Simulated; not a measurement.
# Tl2Nd2, r2SCAN: a self-consistent calculation at fixed positions

Program: an electronic-structure code (development build), plane waves with its own PAW datasets. The cell matches entry 1523864 of the Crystallography Open Database, at 0.983 times its volume per atom.

## Input

Lengths are in Å, energies in eV and positions fractional. Keys for the starting density, mixing and convergence are left out.

```yaml
crystal:
  lattice:
    - [7.65220925, 0.0, 0.0]
    - [0.0, 3.82610463, 0.0]
    - [0.0, 0.0, 3.82610463]
  atoms:
    - { symbol: Tl, position: [0.25, 0.5, 0.5] }
    - { symbol: Tl, position: [0.75, 0.5, 0.5] }
    - { symbol: Nd, position: [0.0, 0.0, 0.0] }
    - { symbol: Nd, position: [0.5, 0.0, 0.0] }
kpoints:
  mp_grid: { grid: [3, 5, 5], shift: [0.0, 0.0, 0.0] }
magnetization:
  spin_polarized: true
scf:
  occupations: { method: fermi_dirac, width: 0.0615 }
hamiltonian:
  pseudopotentials: { kind: paw }
  xc: r2scan
basis:
  ecutwfc: 500
```

## Result

- Free energy: -37609.8783 eV per cell, -9402.4696 eV per atom (its zero depends on the PAW datasets)
- Energy extrapolated to zero smearing: -37609.8306 eV per cell
- Valence electrons: 54
- k-points at the start of the run: 38 (the crystal's symmetry wasn't imposed)
- Spin: collinear
- Total spin moment of the cell: about 7.6 μB

Electrons near each atom are the smooth valence density's integral over a sphere (radii in Å: Tl 1.40, Nd 1.40). The spheres may overlap, only waves up to 11 Å⁻¹ are summed, and the values aren't ionic charges. The spin moments are the program's own, from other spheres that don't overlap.

| Atom | Electrons | Spin moment, μB |
|---|---|---|
| Tl 1 | 11.45 | 0.01 |
| Tl 2 | 11.45 | 0.01 |
| Nd 3 | 11.58 | 3.54 |
| Nd 4 | 11.58 | 3.54 |

Long-wave Fourier components of the smooth valence density, as its integral over the cell times exp(-iG·r), in electrons:

| h k l | d, Å | Re | Im |
|---|---|---|---|
| 0 0 1 | 3.826 | -0.44 | 0.00 |
| 0 1 0 | 3.826 | -0.44 | 0.00 |
| 2 0 0 | 3.826 | -0.44 | 0.00 |
| 0 1 1 | 2.705 | 23.7 | 0.00 |
| 0 1 -1 | 2.705 | 23.7 | 0.00 |
| 2 0 1 | 2.705 | 23.7 | 0.00 |
| 2 0 -1 | 2.705 | 23.7 | 0.00 |
| 2 1 0 | 2.705 | 23.7 | 0.00 |
| 2 -1 0 | 2.705 | 23.7 | 0.00 |
| 2 1 1 | 2.209 | -0.63 | 0.00 |
| 2 1 -1 | 2.209 | -0.63 | 0.00 |
| 2 -1 1 | 2.209 | -0.63 | 0.00 |
| 2 -1 -1 | 2.209 | -0.63 | 0.00 |
| 0 0 2 | 1.913 | 12.7 | 0.00 |

This state isn't known to be the ground state. An open f shell has many self-consistent states, and a run often ends in a higher one.
